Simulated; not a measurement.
# OH2, PBE: a self-consistent calculation at fixed positions

Program: an electronic-structure code (development build), plane waves with its own PAW datasets. The system is an isolated atom, molecule or cluster in a periodic box.

## Input

Lengths are in Å, energies in eV and positions fractional. Keys for the starting density, mixing and convergence are left out.

```yaml
crystal:
  lattice:
    - [11.085316, 0.0, 0.0]
    - [0.0, 11.363205, 0.0]
    - [0.0, 0.0, 10.466424]
  atoms:
    - { symbol: O, position: [0.541900083, 0.524063151, 0.510861204] }
    - { symbol: H, position: [0.53923269, 0.446897001, 0.485187896] }
    - { symbol: H, position: [0.458099917, 0.553102999, 0.514812104] }
kpoints:
  mp_grid: { grid: [1, 1, 1], shift: [0.0, 0.0, 0.0] }
magnetization:
  spin_polarized: false
scf:
  occupations: { method: fixed }
  lower_state_search: "off"
hamiltonian:
  pseudopotentials: { kind: paw }
  xc: pbe
basis:
  ecutwfc: 420
```

## Result

- Free energy: -599.1365 eV per cell, -199.7122 eV per atom (its zero depends on the PAW datasets)
- Valence electrons: 8
- k-points at the start of the run: 1
- Spin: not polarised

Electrons near each atom are the smooth valence density's integral over a sphere (radii in Å: O 0.95, H 0.66). The spheres may overlap, only waves up to 11 Å⁻¹ are summed, and the values aren't ionic charges.

| Atom | Electrons |
|---|---|
| O 1 | 5.99 |
| H 2 | 1.19 |
| H 3 | 1.00 |

Long-wave Fourier components of the smooth valence density, as its integral over the cell times exp(-iG·r), in electrons:

| h k l | d, Å | Re | Im |
|---|---|---|---|
| 0 1 0 | 11.363 | -7.65 | 0.98 |
| 1 0 0 | 11.085 | -7.51 | 1.67 |
| 0 0 1 | 10.466 | -7.70 | 0.44 |
| 1 1 0 | 7.935 | 7.02 | -2.51 |
| 1 -1 0 | 7.935 | 7.35 | -0.69 |
| 0 1 1 | 7.698 | 7.28 | -1.36 |
| 0 1 -1 | 7.698 | 7.45 | -0.52 |
| 1 0 1 | 7.610 | 7.15 | -2.01 |
| 1 0 -1 | 7.610 | 7.32 | -1.19 |
| 1 1 1 | 6.323 | -6.60 | 2.81 |
| 1 1 -1 | 6.323 | -6.92 | 2.04 |
| 1 -1 1 | 6.323 | -7.07 | 1.08 |
| 1 -1 -1 | 6.323 | -7.08 | 0.26 |
| 0 2 0 | 5.682 | 6.68 | -1.78 |

This state isn't known to be the ground state.
